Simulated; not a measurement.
# Au2TbSi2, a composed functional: a self-consistent calculation at fixed positions

Program: an electronic-structure code (development build), plane waves with its own PAW datasets. The cell is a known structure type with other elements put in, at an estimated volume. It was generated, and needn't be a real material.

## Input

Lengths are in Å, energies in eV and positions fractional. Keys for the starting density, mixing and convergence are left out.

```yaml
crystal:
  lattice:
    - [0.0, 4.229441, 0.0]
    - [4.229441, 0.0, 0.0]
    - [2.114721, 2.114721, -5.067556]
  atoms:
    - { symbol: Au, position: [0.75, 0.25, 0.5] }
    - { symbol: Au, position: [0.25, 0.75, 0.5] }
    - { symbol: Tb, position: [0.0, 0.0, 0.0] }
    - { symbol: Si, position: [0.39, 0.39, 0.22] }
    - { symbol: Si, position: [0.61, 0.61, 0.78] }
kpoints:
  mp_grid: { grid: [5, 5, 4], shift: [0.5, 0.5, 0.5] }
magnetization:
  spin_polarized: false
scf:
  occupations: { method: fermi_dirac, width: 0.0932 }
  lower_state_search: standard
hamiltonian:
  pseudopotentials: { kind: paw }
  xc: { exchange: r2scan, correlation: pbesol }
basis:
  ecutwfc: 500
```

## Result

- Free energy: -37603.1455 eV per cell, -7520.6291 eV per atom (its zero depends on the PAW datasets)
- Energy extrapolated to zero smearing: -37603.0934 eV per cell
- Valence electrons: 65
- k-points at the start of the run: 50 (the crystal's symmetry wasn't imposed)
- Spin: not polarised

Electrons near each atom are the smooth valence density's integral over a sphere (radii in Å: Au 1.40, Tb 1.40, Si 1.40). The spheres may overlap, only waves up to 11 Å⁻¹ are summed, and the values aren't ionic charges.

| Atom | Electrons |
|---|---|
| Au 1 | 18.10 |
| Au 2 | 18.10 |
| Tb 3 | 16.75 |
| Si 4 | 3.73 |
| Si 5 | 3.73 |

Long-wave Fourier components of the smooth valence density, as its integral over the cell times exp(-iG·r), in electrons:

| h k l | d, Å | Re | Im |
|---|---|---|---|
| 0 0 1 | 5.068 | -15.3 | 0.00 |
| 0 1 1 | 3.903 | 10.8 | 0.00 |
| 1 0 1 | 3.903 | 10.8 | 0.00 |
| 0 1 0 | 3.903 | 10.8 | 0.00 |
| 1 0 0 | 3.903 | 10.8 | 0.00 |
| 1 -1 0 | 2.991 | -9.79 | 0.00 |
| 1 1 1 | 2.991 | -9.79 | 0.00 |
| 0 1 2 | 2.640 | 11.0 | 0.00 |
| 1 0 2 | 2.640 | 11.0 | 0.00 |
| 0 1 -1 | 2.640 | 11.0 | 0.00 |
| 1 0 -1 | 2.640 | 11.0 | 0.00 |
| 1 1 2 | 2.576 | 30.6 | 0.00 |
| 1 -1 1 | 2.576 | 30.6 | 0.00 |
| 1 -1 -1 | 2.576 | 30.6 | 0.00 |

This state isn't known to be the ground state.
